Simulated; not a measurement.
# S4N4C4Ca2, a composed functional: a self-consistent calculation at fixed positions

Program: an electronic-structure code (development build), plane waves with its own PAW datasets. The cell is strained, with displaced atoms. It was generated, and needn't be a real material.

## Input

Lengths are in Å, energies in eV and positions fractional. Keys for the starting density, mixing and convergence are left out.

```yaml
crystal:
  lattice:
    - [4.919427, 3.325386, 0.007282]
    - [4.847329, -3.217452, 0.002193]
    - [0.106649, -0.004971, -7.925088]
  atoms:
    - { symbol: S, position: [0.74126, 0.853727, 0.325375] }
    - { symbol: S, position: [0.149634, 0.26155, 0.177622] }
    - { symbol: S, position: [0.262623, 0.146491, 0.666762] }
    - { symbol: S, position: [0.852219, 0.742367, 0.823265] }
    - { symbol: "N", position: [0.766534, 0.351452, 0.551807] }
    - { symbol: "N", position: [0.664351, 0.2336, 0.948067] }
    - { symbol: "N", position: [0.232705, 0.659317, 0.447772] }
    - { symbol: "N", position: [0.342818, 0.765422, 0.051646] }
    - { symbol: C, position: [0.9688, 0.258879, 0.608096] }
    - { symbol: C, position: [0.745072, 0.022801, 0.894803] }
    - { symbol: C, position: [0.020233, 0.75367, 0.39592] }
    - { symbol: C, position: [0.250233, 0.981768, 0.103536] }
    - { symbol: Ca, position: [0.592459, 0.414665, 0.254487] }
    - { symbol: Ca, position: [0.411313, 0.599472, 0.749223] }
kpoints:
  mp_grid: { grid: [4, 4, 3], shift: [0.0, 0.5, 0.0] }
magnetization:
  spin_polarized: false
scf:
  occupations: { method: fermi_dirac }
  lower_state_search: "off"
hamiltonian:
  pseudopotentials: { kind: paw }
  xc: { exchange: pbe, correlation: lyp }
basis:
  ecutwfc: 420
```

## Result

- Free energy: -9797.1961 eV per cell, -699.7997 eV per atom (its zero depends on the PAW datasets)
- Energy extrapolated to zero smearing: -9797.1961 eV per cell
- Valence electrons: 80
- k-points at the start of the run: 24
- Spin: not polarised

Electrons near each atom are the smooth valence density's integral over a sphere (radii in Å: S 1.32, N 1.02, C 1.06, Ca 1.40). The spheres may overlap, only waves up to 11 Å⁻¹ are summed, and the values aren't ionic charges.

| Atom | Electrons |
|---|---|
| S 1 | 5.66 |
| S 2 | 5.68 |
| S 3 | 5.57 |
| S 4 | 5.70 |
| N 5 | 5.28 |
| N 6 | 5.25 |
| N 7 | 5.19 |
| N 8 | 5.20 |
| C 9 | 4.66 |
| C 10 | 4.72 |
| C 11 | 4.59 |
| C 12 | 4.62 |
| Ca 13 | 8.32 |
| Ca 14 | 8.32 |

Long-wave Fourier components of the smooth valence density, as the integral over the cell of the density times exp(-iG·r), in electrons:

| h k l | d, Å | Re | Im |
|---|---|---|---|
| 0 0 1 | 7.925 | -0.59 | -0.03 |
| 1 0 0 | 5.491 | -5.87 | 0.44 |
| 0 1 0 | 5.380 | -5.89 | 0.69 |
| 1 1 0 | 4.882 | 15.5 | -0.97 |
| 1 0 1 | 4.526 | -7.32 | -0.10 |
| 1 0 -1 | 4.501 | -6.99 | 0.15 |
| 0 1 1 | 4.468 | 7.17 | 0.18 |
| 0 1 -1 | 4.434 | 8.10 | -0.21 |
| 1 1 1 | 4.180 | 0.37 | 0.20 |
| 1 1 -1 | 4.134 | -0.16 | 0.08 |
| 0 0 2 | 3.963 | -6.23 | 0.17 |
| 1 -1 0 | 3.271 | -0.21 | -0.03 |
| 1 0 2 | 3.222 | -5.43 | -0.39 |
| 1 0 -2 | 3.204 | 18.4 | -0.15 |

This state isn't known to be the ground state.
